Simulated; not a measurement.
# V2Rb2Br6, RPBE: a self-consistent calculation at fixed positions

Program: an electronic-structure code (development build), plane waves with its own PAW datasets. The cell is strained, with displaced atoms. It was generated, and needn't be a real material.

## Input

Lengths are in Å, energies in eV and positions fractional. Keys for the starting density, mixing and convergence are left out.

```yaml
crystal:
  lattice:
    - [7.735438, 0.140894, 0.026789]
    - [-3.745701, 6.298472, -0.023143]
    - [0.02271, -0.009543, 6.277631]
  atoms:
    - { symbol: V, position: [0.990822, 0.017093, 0.946266] }
    - { symbol: V, position: [0.979356, 0.989095, 0.46808] }
    - { symbol: Rb, position: [0.359148, 0.646157, 0.733606] }
    - { symbol: Rb, position: [0.703853, 0.304522, 0.262347] }
    - { symbol: Br, position: [0.171985, 0.324894, 0.200933] }
    - { symbol: Br, position: [0.847467, 0.16922, 0.80108] }
    - { symbol: Br, position: [0.618158, 0.854868, 0.214679] }
    - { symbol: Br, position: [0.84354, 0.66204, 0.757894] }
    - { symbol: Br, position: [0.207875, 0.815103, 0.234186] }
    - { symbol: Br, position: [0.27323, 0.136514, 0.789526] }
kpoints:
  mp_grid: { grid: [3, 3, 3], shift: [0.0, 0.5, 0.0] }
magnetization:
  spin_polarized: false
scf:
  occupations: { method: fermi_dirac }
  lower_state_search: "off"
hamiltonian:
  pseudopotentials: { kind: paw }
  xc: rpbe
basis:
  ecutwfc: 420
```

## Result

- Free energy: -29125.2493 eV per cell, -2912.5249 eV per atom (its zero depends on the PAW datasets)
- Energy extrapolated to zero smearing: -29124.9916 eV per cell
- Valence electrons: 86
- k-points at the start of the run: 14
- Spin: not polarised

Electrons near each atom are the smooth valence density's integral over a sphere (radii in Å: V 1.40, Rb 1.40, Br 1.40). The spheres may overlap, only waves up to 11 Å⁻¹ are summed, and the values aren't ionic charges.

| Atom | Electrons |
|---|---|
| V 1 | 12.68 |
| V 2 | 11.65 |
| Rb 3 | 7.45 |
| Rb 4 | 7.47 |
| Br 5 | 6.15 |
| Br 6 | 6.35 |
| Br 7 | 6.11 |
| Br 8 | 6.13 |
| Br 9 | 6.07 |
| Br 10 | 6.34 |

Long-wave Fourier components of the smooth valence density, as its integral over the cell times exp(-iG·r), in electrons:

| h k l | d, Å | Re | Im |
|---|---|---|---|
| 1 0 0 | 6.721 | 22.2 | 0.46 |
| 1 -1 0 | 6.501 | 18.3 | 7.87 |
| 0 1 0 | 6.366 | 22.9 | -1.13 |
| 0 0 1 | 6.277 | 5.43 | 1.28 |
| 1 0 1 | 4.598 | 3.07 | 2.55 |
| 1 0 -1 | 4.577 | -0.86 | -5.46 |
| 1 -1 1 | 4.533 | 0.11 | 11.6 |
| 1 -1 -1 | 4.499 | 1.54 | -5.84 |
| 0 1 -1 | 4.477 | 4.23 | -3.55 |
| 0 1 1 | 4.462 | -0.88 | -4.08 |
| 2 -1 0 | 3.866 | 22.2 | -4.69 |
| 1 1 0 | 3.780 | 22.0 | -2.91 |
| 1 -2 0 | 3.663 | 19.5 | 2.75 |
| 2 0 0 | 3.360 | 2.23 | 4.62 |

This state isn't known to be the ground state.
